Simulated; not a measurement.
# KDyS2, BLYP: a self-consistent calculation at fixed positions

Program: an electronic-structure code (development build), plane waves with its own PAW datasets. The cell matches entry 2020012 of the Crystallography Open Database, at 1.021 times its volume per atom.

## Input

Lengths are in Å, energies in eV and positions fractional. Keys for the starting density, mixing and convergence are left out.

```yaml
crystal:
  lattice:
    - [2.03001847, 1.17202788, 7.34831943]
    - [-2.03001847, 1.17202788, 7.34831943]
    - [0.0, -2.34406583, 7.34831943]
  atoms:
    - { symbol: K, position: [0.0, 0.0, 0.0] }
    - { symbol: Dy, position: [0.5, 0.5, 0.5] }
    - { symbol: S, position: [0.2345, 0.2345, 0.2345] }
    - { symbol: S, position: [0.7655, 0.7655, 0.7655] }
kpoints:
  mp_grid: { grid: [5, 5, 5], shift: [0.5, 0.5, 0.5] }
magnetization:
  spin_polarized: false
scf:
  occupations: { method: fermi_dirac, width: 0.0828 }
  lower_state_search: "off"
hamiltonian:
  pseudopotentials: { kind: paw }
  xc: blyp
basis:
  ecutwfc: 420
```

## Result

- Free energy: -13987.8196 eV per cell, -3496.9549 eV per atom (its zero depends on the PAW datasets)
- Energy extrapolated to zero smearing: -13987.6132 eV per cell
- Valence electrons: 41
- k-points at the start of the run: 19
- Spin: not polarised

Electrons near each atom are the smooth valence density's integral over a sphere (radii in Å: K 1.40, Dy 1.40, S 1.32). The spheres may overlap, only waves up to 11 Å⁻¹ are summed, and the values aren't ionic charges.

| Atom | Electrons |
|---|---|
| K 1 | 7.87 |
| Dy 2 | 17.83 |
| S 3 | 5.37 |
| S 4 | 5.37 |

Long-wave Fourier components of the smooth valence density, as its integral over the cell times exp(-iG·r), in electrons:

| h k l | d, Å | Re | Im |
|---|---|---|---|
| 1 1 1 | 7.348 | -13.3 | 0.00 |
| 2 2 2 | 3.674 | 14.2 | 0.00 |
| 0 1 0 | 3.472 | -7.47 | 0.00 |
| 1 0 0 | 3.472 | -7.47 | 0.00 |
| 0 0 1 | 3.472 | -7.47 | 0.00 |
| 0 1 1 | 3.350 | 12.8 | 0.00 |
| 1 0 1 | 3.350 | 12.8 | 0.00 |
| 1 1 0 | 3.350 | 12.8 | 0.00 |
| 1 2 1 | 2.964 | 22.5 | 0.00 |
| 2 1 1 | 2.964 | 22.5 | 0.00 |
| 1 1 2 | 2.964 | 22.5 | 0.00 |
| 1 2 2 | 2.749 | -5.06 | 0.00 |
| 2 2 1 | 2.749 | -5.06 | 0.00 |
| 2 1 2 | 2.749 | -5.06 | 0.00 |

A later search on this cell and these settings reached a state 2.8 meV per atom lower, so the state above isn't the ground state.
